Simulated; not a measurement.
# YVI2, r2SCAN with spin-orbit coupling: a self-consistent calculation at fixed positions

Program: an electronic-structure code (development build), plane waves with its own PAW datasets. The cell is a known structure type with other elements put in, then strained and with its atoms displaced. It was generated, and needn't be a real material.

## Input

Lengths are in Å, energies in eV and positions fractional. Keys for the starting density, mixing and convergence are left out.

```yaml
crystal:
  lattice:
    - [0.050224, 3.714713, 3.746466]
    - [3.802248, -0.104478, 3.901168]
    - [3.635064, 3.702231, 0.062706]
  atoms:
    - { symbol: "Y", position: [0.987297, 0.031392, 0.016666] }
    - { symbol: V, position: [0.561604, 0.475019, 0.490105] }
    - { symbol: I, position: [0.235478, 0.247488, 0.27159] }
    - { symbol: I, position: [0.735052, 0.738182, 0.770495] }
kpoints:
  mp_grid: { grid: [4, 4, 4], shift: [0.5, 0.5, 0.0] }
magnetization:
  noncollinear: true
  spin_orbit: true
scf:
  occupations: { method: fermi_dirac, width: 0.0904 }
hamiltonian:
  pseudopotentials: { kind: paw_fr }
  xc: r2scan
basis:
  ecutwfc: 500
```

## Result

- Free energy: -21802.6063 eV per cell, -5450.6516 eV per atom (its zero depends on the PAW datasets)
- Energy extrapolated to zero smearing: -21802.5130 eV per cell
- Valence electrons: 58
- k-points at the start of the run: 32
- Spin: spinor wavefunctions, with every site's spin moment under 0.01 μB

Electrons near each atom are the smooth valence density's integral over a sphere (radii in Å: Y 1.40, V 1.40, I 1.40). The spheres may overlap, only waves up to 11 Å⁻¹ are summed, and the values aren't ionic charges.

| Atom | Electrons |
|---|---|
| Y 1 | 8.85 |
| V 2 | 11.73 |
| I 3 | 15.17 |
| I 4 | 15.15 |

Long-wave Fourier components of the smooth valence density, as its integral over the cell times exp(-iG·r), in electrons:

| h k l | d, Å | Re | Im |
|---|---|---|---|
| 0 1 0 | 4.492 | -3.70 | -3.20 |
| 1 1 1 | 4.329 | -2.12 | 0.09 |
| 1 0 0 | 4.253 | -2.27 | 4.51 |
| 0 0 1 | 4.231 | -3.09 | -1.41 |
| 1 1 0 | 3.787 | -7.82 | -6.33 |
| 1 0 1 | 3.759 | -8.21 | -2.30 |
| 0 1 1 | 3.688 | -8.09 | 2.22 |
| 1 2 1 | 2.721 | 30.3 | -1.04 |
| 0 1 -1 | 2.699 | 30.2 | 3.53 |
| 1 -1 0 | 2.673 | 28.9 | -1.87 |
| 2 1 1 | 2.638 | 28.6 | -2.91 |
| 1 1 2 | 2.593 | 28.9 | -4.39 |
| 1 0 -1 | 2.569 | 27.8 | 1.41 |
| 1 2 0 | 2.336 | -2.29 | -0.60 |

A later search on this cell and these settings reached a lower state, so the state above isn't the ground state.
